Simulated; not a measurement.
# EuC3H9, BLYP: a self-consistent calculation at fixed positions

Program: an electronic-structure code (development build), plane waves with its own PAW datasets. The system is an isolated atom, molecule or cluster in a periodic box.

## Input

Lengths are in Å, energies in eV and positions fractional. Keys for the starting density, mixing and convergence are left out.

```yaml
crystal:
  lattice:
    - [12.883142, 0.0, 0.0]
    - [0.0, 13.015824, 0.0]
    - [0.0, 0.0, 10.34621]
  atoms:
    - { symbol: Eu, position: [0.506125894, 0.523393017, 0.387227447], spin: 7 }
    - { symbol: C, position: [0.35253068, 0.639550568, 0.458701571] }
    - { symbol: H, position: [0.33720186, 0.619717787, 0.56141848] }
    - { symbol: H, position: [0.37807243, 0.717253503, 0.452161637] }
    - { symbol: H, position: [0.285658459, 0.626167409, 0.391054043] }
    - { symbol: C, position: [0.441137894, 0.33860668, 0.416172865] }
    - { symbol: H, position: [0.412960907, 0.322698836, 0.520459852] }
    - { symbol: H, position: [0.375676359, 0.319906065, 0.35570305] }
    - { symbol: H, position: [0.504232901, 0.282746497, 0.397783786] }
    - { symbol: C, position: [0.651152405, 0.548058091, 0.552913333] }
    - { symbol: H, position: [0.622020275, 0.538434963, 0.64429695] }
    - { symbol: H, position: [0.714341541, 0.501281659, 0.533990186] }
    - { symbol: H, position: [0.678470255, 0.627159911, 0.546054784] }
kpoints:
  mp_grid: { grid: [1, 1, 1], shift: [0.0, 0.0, 0.0] }
magnetization:
  spin_polarized: true
scf:
  occupations: { method: fermi_dirac }
hamiltonian:
  pseudopotentials: { kind: paw }
  xc: blyp
basis:
  ecutwfc: 420
```

## Result

- Free energy: -9685.8938 eV per cell, -745.0688 eV per atom (its zero depends on the PAW datasets)
- Energy extrapolated to zero smearing: -9685.7852 eV per cell
- Valence electrons: 38
- k-points at the start of the run: 1
- Spin: collinear
- Total spin moment of the cell: about 6.1 μB

Electrons near each atom are the smooth valence density's integral over a sphere (radii in Å: Eu 1.40, C 1.06, H 0.66). The spheres may overlap, only waves up to 11 Å⁻¹ are summed, and the values aren't ionic charges. The spin moments are the program's own, from other spheres that don't overlap.

| Atom | Electrons | Spin moment, μB |
|---|---|---|
| Eu 1 | 14.72 | 6.41 |
| C 2 | 4.30 | -0.04 |
| H 3 | 0.84 | 0.00 |
| H 4 | 0.90 | 0.00 |
| H 5 | 0.83 | 0.00 |
| C 6 | 4.28 | -0.03 |
| H 7 | 0.80 | 0.00 |
| H 8 | 0.89 | 0.00 |
| H 9 | 0.85 | 0.00 |
| C 10 | 4.49 | -0.03 |
| H 11 | 0.96 | 0.00 |
| H 12 | 0.94 | 0.00 |
| H 13 | 0.87 | 0.00 |

Long-wave Fourier components of the smooth valence density, as its integral over the cell times exp(-iG·r), in electrons:

| h k l | d, Å | Re | Im |
|---|---|---|---|
| 0 1 0 | 13.016 | -29.6 | 3.70 |
| 1 0 0 | 12.883 | -29.7 | -1.96 |
| 0 0 1 | 10.346 | -30.4 | -12.3 |
| 1 1 0 | 9.156 | 23.7 | -2.07 |
| 1 -1 0 | 9.156 | 23.2 | -0.26 |
| 0 1 1 | 8.099 | 22.4 | 6.08 |
| 0 1 -1 | 8.099 | 24.3 | -13.1 |
| 1 0 1 | 8.067 | 19.2 | 13.5 |
| 1 0 -1 | 8.067 | 27.4 | -10.2 |
| 1 1 1 | 6.857 | -15.0 | -8.20 |
| 1 1 -1 | 6.857 | -22.2 | 12.1 |
| 1 -1 1 | 6.857 | -15.8 | -9.00 |
| 1 -1 -1 | 6.857 | -19.6 | 9.14 |
| 0 2 0 | 6.508 | 13.4 | -8.30 |

This state isn't known to be the ground state.
